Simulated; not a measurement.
# Ge2, PBE: a self-consistent calculation at fixed positions

Program: an electronic-structure code (development build), plane waves with its own PAW datasets. The system is an isolated atom, molecule or cluster in a periodic box.

## Input

Lengths are in Å, energies in eV and positions fractional. Keys for the starting density, mixing and convergence are left out.

```yaml
crystal:
  lattice:
    - [12.479926, 0.0, 0.0]
    - [0.0, 11.738243, 0.0]
    - [0.0, 0.0, 11.374539]
  atoms:
    - { symbol: Ge, position: [0.610988, 0.40772, 0.96547] }
    - { symbol: Ge, position: [0.693656, 0.445816, 0.717579] }
kpoints:
  mp_grid: { grid: [1, 1, 1], shift: [0.0, 0.0, 0.0] }
magnetization:
  spin_polarized: false
scf:
  occupations: { method: methfessel_paxton, width: 0.0116 }
  lower_state_search: "off"
hamiltonian:
  pseudopotentials: { kind: paw }
  xc: pbe
basis:
  ecutwfc: 420
```

## Result

- Free energy: -8584.1930 eV per cell, -4292.0965 eV per atom (its zero depends on the PAW datasets)
- Energy extrapolated to zero smearing: -8584.1913 eV per cell
- Valence electrons: 28
- k-points at the start of the run: 1
- Spin: not polarised

Electrons near each atom are the smooth valence density's integral over a sphere (radii in Å: Ge 1.40). The spheres may overlap, only waves up to 11 Å⁻¹ are summed, and the values aren't ionic charges.

| Atom | Electrons |
|---|---|
| Ge 1 | 12.33 |
| Ge 2 | 12.33 |

Long-wave Fourier components of the smooth valence density, as its integral over the cell times exp(-iG·r), in electrons:

| h k l | d, Å | Re | Im |
|---|---|---|---|
| 1 0 0 | 12.480 | -15.1 | 21.5 |
| 0 1 0 | 11.738 | -24.1 | -11.9 |
| 0 0 1 | 11.374 | 10.5 | 16.1 |
| 1 1 0 | 8.550 | 21.5 | -11.7 |
| 1 -1 0 | 8.550 | 3.99 | -25.8 |
| 1 0 1 | 8.407 | -22.8 | -0.88 |
| 1 0 -1 | 8.407 | 4.97 | 12.4 |
| 0 1 1 | 8.169 | -2.37 | -20.6 |
| 0 1 -1 | 8.169 | -14.0 | 8.32 |
| 1 1 1 | 6.835 | 20.6 | 11.2 |
| 1 1 -1 | 6.835 | 0.80 | -10.2 |
| 1 -1 1 | 6.835 | 18.7 | -8.37 |
| 1 -1 -1 | 6.835 | -11.5 | -10.3 |
| 2 0 0 | 6.240 | -7.33 | -20.5 |

This state isn't known to be the ground state.
